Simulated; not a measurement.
# Lu2Si2Au2, r2SCAN: a self-consistent calculation at fixed positions

Program: an electronic-structure code (development build), plane waves with its own PAW datasets. The cell is strained, with displaced atoms. It was generated, and needn't be a real material.

## Input

Lengths are in Å, energies in eV and positions fractional. Keys for the starting density, mixing and convergence are left out.

```yaml
crystal:
  lattice:
    - [2.188963, 3.759979, 0.006462]
    - [-2.185277, 3.757851, 0.038398]
    - [-0.053521, 0.043406, 7.255892]
  atoms:
    - { symbol: Lu, position: [0.98007, 0.986877, 0.04134] }
    - { symbol: Lu, position: [0.995017, 0.995174, 0.456005] }
    - { symbol: Si, position: [0.352679, 0.345628, 0.222912] }
    - { symbol: Si, position: [0.28124, 0.395748, 0.665517] }
    - { symbol: Au, position: [0.72698, 0.617403, 0.210842] }
    - { symbol: Au, position: [0.661372, 0.649946, 0.756554] }
kpoints:
  mp_grid: { grid: [5, 5, 3], shift: [0.5, 0.0, 0.0] }
magnetization:
  spin_polarized: false
scf:
  occupations: { method: methfessel_paxton, width: 0.066 }
  lower_state_search: "off"
hamiltonian:
  pseudopotentials: { kind: paw }
  xc: r2scan
basis:
  ecutwfc: 500
```

## Result

- Free energy: -57095.1347 eV per cell, -9515.8558 eV per atom (its zero depends on the PAW datasets)
- Energy extrapolated to zero smearing: -57095.1344 eV per cell
- Valence electrons: 96
- k-points at the start of the run: 38
- Spin: not polarised

Electrons near each atom are the smooth valence density's integral over a sphere (radii in Å: Lu 1.40, Si 1.40, Au 1.40). The spheres may overlap, only waves up to 11 Å⁻¹ are summed, and the values aren't ionic charges.

| Atom | Electrons |
|---|---|
| Lu 1 | 23.03 |
| Lu 2 | 22.92 |
| Si 3 | 3.70 |
| Si 4 | 3.37 |
| Au 5 | 18.29 |
| Au 6 | 17.96 |

Long-wave Fourier components of the smooth valence density, as the integral over the cell of the density times exp(-iG·r), in electrons:

| h k l | d, Å | Re | Im |
|---|---|---|---|
| 0 0 1 | 7.255 | 3.95 | -12.0 |
| 1 0 0 | 3.782 | 27.6 | 25.4 |
| 0 1 0 | 3.779 | 17.5 | 20.1 |
| 1 1 0 | 3.759 | 23.7 | -15.8 |
| 0 0 2 | 3.627 | 4.81 | -6.81 |
| 0 1 1 | 3.377 | -4.10 | -4.53 |
| 1 0 -1 | 3.363 | -3.06 | 19.8 |
| 1 1 1 | 3.354 | 1.19 | -8.51 |
| 1 0 1 | 3.345 | 1.45 | -8.28 |
| 0 1 -1 | 3.326 | -0.22 | 11.8 |
| 1 1 -1 | 3.321 | -5.09 | 6.59 |
| 0 1 2 | 2.642 | 42.9 | -7.98 |
| 1 0 -2 | 2.627 | 30.0 | -15.7 |
| 1 1 2 | 2.626 | 34.5 | 23.0 |

This state isn't known to be the ground state.
